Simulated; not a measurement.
# NiO2Cd2, r2SCAN: a self-consistent calculation at fixed positions

Program: an electronic-structure code (development build), plane waves with its own PAW datasets. The cell is a known structure type with other elements put in, at an estimated volume. It was generated, and needn't be a real material.

## Input

Lengths are in Å, energies in eV and positions fractional. Keys for the starting density, mixing and convergence are left out.

```yaml
crystal:
  lattice:
    - [0.0, 3.065378, 0.0]
    - [2.654719, -1.532689, 0.0]
    - [-0.884899, 1.532689, -8.445117]
  atoms:
    - { symbol: Ni, position: [0.0, 0.0, 0.0] }
    - { symbol: O, position: [0.3894, 0.6521, 0.8733] }
    - { symbol: O, position: [0.6106, 0.3479, 0.1267] }
    - { symbol: Cd, position: [0.7911, 0.22333, 0.64113] }
    - { symbol: Cd, position: [0.2089, 0.77667, 0.35887] }
kpoints:
  mp_grid: { grid: [7, 7, 2], shift: [0.5, 0.5, 0.5] }
magnetization:
  spin_polarized: false
scf:
  occupations: { method: fermi_dirac }
  lower_state_search: "off"
hamiltonian:
  pseudopotentials: { kind: paw }
  xc: r2scan
basis:
  ecutwfc: 500
```

## Result

- Free energy: -23516.4535 eV per cell, -4703.2907 eV per atom (its zero depends on the PAW datasets)
- Energy extrapolated to zero smearing: -23516.4014 eV per cell
- Valence electrons: 70
- k-points at the start of the run: 49
- Spin: not polarised

Electrons near each atom are the smooth valence density's integral over a sphere (radii in Å: Ni 1.38, O 0.95, Cd 1.40). The spheres may overlap, only waves up to 11 Å⁻¹ are summed, and the values aren't ionic charges.

| Atom | Electrons |
|---|---|
| Ni 1 | 17.71 |
| O 2 | 5.58 |
| O 3 | 5.58 |
| Cd 4 | 18.69 |
| Cd 5 | 18.69 |

Long-wave Fourier components of the smooth valence density, as its integral over the cell times exp(-iG·r), in electrons:

| h k l | d, Å | Re | Im |
|---|---|---|---|
| 0 0 1 | 8.445 | 1.55 | 0.00 |
| 0 0 2 | 4.223 | 8.71 | 0.00 |
| 0 0 3 | 2.815 | 29.5 | 0.00 |
| 0 1 0 | 2.640 | 12.1 | 0.00 |
| 1 0 0 | 2.640 | 12.7 | 0.00 |
| 1 -1 1 | 2.640 | 12.7 | 0.00 |
| 0 1 -1 | 2.598 | -7.02 | 0.00 |
| 1 0 1 | 2.598 | -10.1 | 0.00 |
| 1 -1 0 | 2.598 | -10.1 | 0.00 |
| 0 1 1 | 2.448 | 19.7 | 0.00 |
| 1 0 -1 | 2.448 | 18.0 | 0.00 |
| 1 -1 2 | 2.448 | 18.0 | 0.00 |
| 0 1 -2 | 2.352 | 38.4 | 0.00 |
| 1 0 2 | 2.352 | 36.4 | 0.00 |

This state isn't known to be the ground state.
